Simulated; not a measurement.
# Tm2Pb6, PBE: a self-consistent calculation at fixed positions

Program: an electronic-structure code (development build), plane waves with its own PAW datasets. The cell matches entry 1538865 of the Crystallography Open Database, at 1.039 times its volume per atom.

## Input

Lengths are in Å, energies in eV and positions fractional. Keys for the starting density, mixing and convergence are left out.

```yaml
crystal:
  lattice:
    - [4.8590429, 0.0, 0.0]
    - [0.0, 4.8590429, 0.0]
    - [0.0, 0.0, 9.7180858]
  atoms:
    - { symbol: Tm, position: [0.0, 0.0, 0.0], spin: 2.0 }
    - { symbol: Tm, position: [0.0, 0.0, 0.5], spin: -2.0 }
    - { symbol: Pb, position: [0.0, 0.5, 0.25] }
    - { symbol: Pb, position: [0.0, 0.5, 0.75] }
    - { symbol: Pb, position: [0.5, 0.0, 0.25] }
    - { symbol: Pb, position: [0.5, 0.0, 0.75] }
    - { symbol: Pb, position: [0.5, 0.5, 0.0] }
    - { symbol: Pb, position: [0.5, 0.5, 0.5] }
kpoints:
  mp_grid: { grid: [4, 4, 2], shift: [0.5, 0.5, 0.5] }
magnetization:
  spin_polarized: true
scf:
  occupations: { method: methfessel_paxton, width: 0.0108 }
hamiltonian:
  pseudopotentials: { kind: paw }
  xc: pbe
basis:
  ecutwfc: 420
```

## Result

- Free energy: -97264.2580 eV per cell, -12158.0322 eV per atom (its zero depends on the PAW datasets)
- Energy extrapolated to zero smearing: -97264.2580 eV per cell
- Valence electrons: 130
- k-points at the start of the run: 16 (the crystal's symmetry wasn't imposed)
- Spin: collinear
- Total spin moment of the cell: about 0.0 μB

Electrons near each atom are the smooth valence density's integral over a sphere (radii in Å: Tm 1.40, Pb 1.40). The spheres may overlap, only waves up to 11 Å⁻¹ are summed, and the values aren't ionic charges. The spin moments are the program's own, from other spheres that don't overlap.

| Atom | Electrons | Spin moment, μB |
|---|---|---|
| Tm 1 | 20.80 | 1.18 |
| Tm 2 | 20.80 | -1.18 |
| Pb 3 | 12.05 | 0.00 |
| Pb 4 | 12.05 | 0.00 |
| Pb 5 | 12.05 | 0.00 |
| Pb 6 | 12.05 | 0.00 |
| Pb 7 | 12.05 | -0.01 |
| Pb 8 | 12.05 | 0.01 |

Long-wave Fourier components of the smooth valence density, as its integral over the cell times exp(-iG·r), in electrons:

| h k l | d, Å | Re | Im |
|---|---|---|---|
| 0 0 2 | 4.859 | 17.2 | 0.00 |
| 0 1 0 | 4.859 | 17.2 | 0.00 |
| 1 0 0 | 4.859 | 17.2 | 0.00 |
| 0 1 2 | 3.436 | 16.7 | 0.00 |
| 0 1 -2 | 3.436 | 16.7 | 0.00 |
| 1 0 2 | 3.436 | 16.7 | 0.00 |
| 1 0 -2 | 3.436 | 16.7 | 0.00 |
| 1 1 0 | 3.436 | 16.7 | 0.00 |
| 1 -1 0 | 3.436 | 16.7 | 0.00 |
| 1 1 2 | 2.805 | 71.8 | 0.00 |
| 1 1 -2 | 2.805 | 71.8 | 0.00 |
| 1 -1 2 | 2.805 | 71.8 | 0.00 |
| 1 -1 -2 | 2.805 | 71.8 | 0.00 |
| 0 0 4 | 2.429 | 62.2 | 0.00 |

This state isn't known to be the ground state. An open f shell has many self-consistent states, and a run often ends in a higher one.
